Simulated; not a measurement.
# Mn2Li2As4Os4, PBE: a self-consistent calculation at fixed positions

Program: an electronic-structure code (development build), plane waves with its own PAW datasets. The cell is a known structure type with other elements put in, at an estimated volume. It was generated, and needn't be a real material.

## Input

Lengths are in Å, energies in eV and positions fractional. Keys for the starting density, mixing and convergence are left out.

```yaml
crystal:
  lattice:
    - [0.0, 0.0, 5.52609959]
    - [5.66018414, 0.0, 0.0]
    - [2.83009157, 6.22455395, -2.76305029]
  atoms:
    - { symbol: Mn, position: [0.75, 0.5, 0.0], spin: 4.5 }
    - { symbol: Mn, position: [0.25, 0.5, 0.0], spin: 4.5 }
    - { symbol: Li, position: [0.25, 0.0, 0.0] }
    - { symbol: Li, position: [0.75, 0.0, 0.0] }
    - { symbol: As, position: [0.59463, 0.60684, 0.18926] }
    - { symbol: As, position: [0.40537, 0.39316, 0.81074] }
    - { symbol: As, position: [0.90537, 0.7961, 0.81074] }
    - { symbol: As, position: [0.09463, 0.2039, 0.18926] }
    - { symbol: Os, position: [0.82584, 0.41583, 0.65168], spin: 2.0 }
    - { symbol: Os, position: [0.17416, 0.58417, 0.34832], spin: 2.0 }
    - { symbol: Os, position: [0.67416, 0.06751, 0.34832], spin: 2.0 }
    - { symbol: Os, position: [0.32584, 0.93249, 0.65168], spin: 2.0 }
kpoints:
  mp_grid: { grid: [4, 4, 3], shift: [0.0, 0.0, 0.0] }
magnetization:
  spin_polarized: true
scf:
  occupations: { method: fermi_dirac, width: 0.0385 }
hamiltonian:
  pseudopotentials: { kind: paw }
  xc: pbe
basis:
  ecutwfc: 420
```

## Result

- Free energy: -73158.2942 eV per cell, -6096.5245 eV per atom (its zero depends on the PAW datasets)
- Energy extrapolated to zero smearing: -73158.2678 eV per cell
- Valence electrons: 160
- k-points at the start of the run: 26
- Spin: collinear
- Total spin moment of the cell: about 3.6 μB

Electrons near each atom are the smooth valence density's integral over a sphere (radii in Å: Mn 1.40, Li 1.40, As 1.40, Os 1.40). The spheres may overlap, only waves up to 11 Å⁻¹ are summed, and the values aren't ionic charges. The spin moments are the program's own, from other spheres that don't overlap.

| Atom | Electrons | Spin moment, μB |
|---|---|---|
| Mn 1 | 15.80 | 0.19 |
| Mn 2 | 15.80 | 0.19 |
| Li 3 | 3.26 | -0.01 |
| Li 4 | 3.26 | -0.01 |
| As 5 | 14.52 | -0.01 |
| As 6 | 14.52 | -0.01 |
| As 7 | 14.52 | -0.01 |
| As 8 | 14.52 | -0.01 |
| Os 9 | 14.33 | 0.74 |
| Os 10 | 14.33 | 0.74 |
| Os 11 | 14.32 | 0.76 |
| Os 12 | 14.32 | 0.76 |

Long-wave Fourier components of the smooth valence density, as its integral over the cell times exp(-iG·r), in electrons:

| h k l | d, Å | Re | Im |
|---|---|---|---|
| 0 0 1 | 6.225 | 20.4 | 0.00 |
| 0 1 0 | 5.153 | -32.8 | 0.00 |
| 0 1 1 | 5.153 | -32.8 | 0.00 |
| 0 1 2 | 3.347 | -17.6 | 0.00 |
| 0 1 -1 | 3.347 | -17.6 | 0.00 |
| 1 1 1 | 3.338 | -5.24 | 0.00 |
| 1 1 -1 | 3.338 | 5.24 | 0.00 |
| 1 -1 -2 | 3.338 | -5.24 | 0.00 |
| 1 -1 0 | 3.338 | 5.24 | 0.00 |
| 0 0 2 | 3.112 | -16.6 | 0.00 |
| 0 2 1 | 2.830 | -41.4 | 0.00 |
| 2 0 -1 | 2.763 | 47.3 | 0.00 |
| 0 2 0 | 2.576 | 28.6 | 0.00 |
| 0 2 2 | 2.576 | 28.6 | 0.00 |

This state isn't known to be the ground state.
